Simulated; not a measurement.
# TaCa2, r2SCAN: a self-consistent calculation at fixed positions

Program: an electronic-structure code (development build), plane waves with its own PAW datasets. The cell is a known structure type with other elements put in, at an estimated volume, with no exact symmetry. It was generated, and needn't be a real material.

## Input

Lengths are in Å, energies in eV and positions fractional. Keys for the starting density, mixing and convergence are left out.

```yaml
crystal:
  lattice:
    - [-1.68173747, 2.94130313, 0.01854655]
    - [1.68889465, 0.0776323, 12.13784181]
    - [1.81172215, 3.01667642, 0.00161784]
  atoms:
    - { symbol: Ta, position: [0.94161, 0.009129, 0.917138] }
    - { symbol: Ca, position: [0.354762, 0.195118, 0.17833] }
    - { symbol: Ca, position: [0.197419, 0.810921, 0.328497] }
kpoints:
  mp_grid: { grid: [6, 2, 6], shift: [0.5, 0.0, 0.0] }
magnetization:
  spin_polarized: false
scf:
  occupations: { method: methfessel_paxton, width: 0.1259 }
  lower_state_search: "off"
hamiltonian:
  pseudopotentials: { kind: paw }
  xc: r2scan
basis:
  ecutwfc: 500
```

## Result

- Free energy: -13584.4031 eV per cell, -4528.1344 eV per atom (its zero depends on the PAW datasets)
- Energy extrapolated to zero smearing: -13584.4009 eV per cell
- Valence electrons: 33
- k-points at the start of the run: 36
- Spin: not polarised

Electrons near each atom are the smooth valence density's integral over a sphere (radii in Å: Ta 1.40, Ca 1.40). The spheres may overlap, only waves up to 11 Å⁻¹ are summed, and the values aren't ionic charges.

| Atom | Electrons |
|---|---|
| Ta 1 | 10.89 |
| Ca 2 | 8.60 |
| Ca 3 | 8.53 |

Long-wave Fourier components of the smooth valence density, as its integral over the cell times exp(-iG·r), in electrons:

| h k l | d, Å | Re | Im |
|---|---|---|---|
| 0 1 0 | 12.146 | 19.2 | -0.84 |
| 0 2 0 | 6.073 | -1.45 | -0.83 |
| 0 3 0 | 4.049 | -3.96 | -0.76 |
| 0 0 1 | 3.048 | 5.52 | -6.79 |
| 0 1 1 | 3.044 | 5.54 | -5.45 |
| 0 4 0 | 3.036 | 7.48 | -1.53 |
| 1 0 1 | 2.977 | -6.86 | 7.02 |
| 1 0 0 | 2.938 | 4.29 | -7.30 |
| 1 -1 0 | 2.930 | 4.52 | -5.64 |
| 1 1 1 | 2.896 | 0.58 | 5.28 |
| 1 -1 1 | 2.887 | -0.46 | 5.62 |
| 0 1 -1 | 2.876 | 5.08 | -4.47 |
| 0 2 1 | 2.866 | 5.77 | 6.25 |
| 1 1 0 | 2.787 | 5.76 | 3.11 |

This state isn't known to be the ground state.
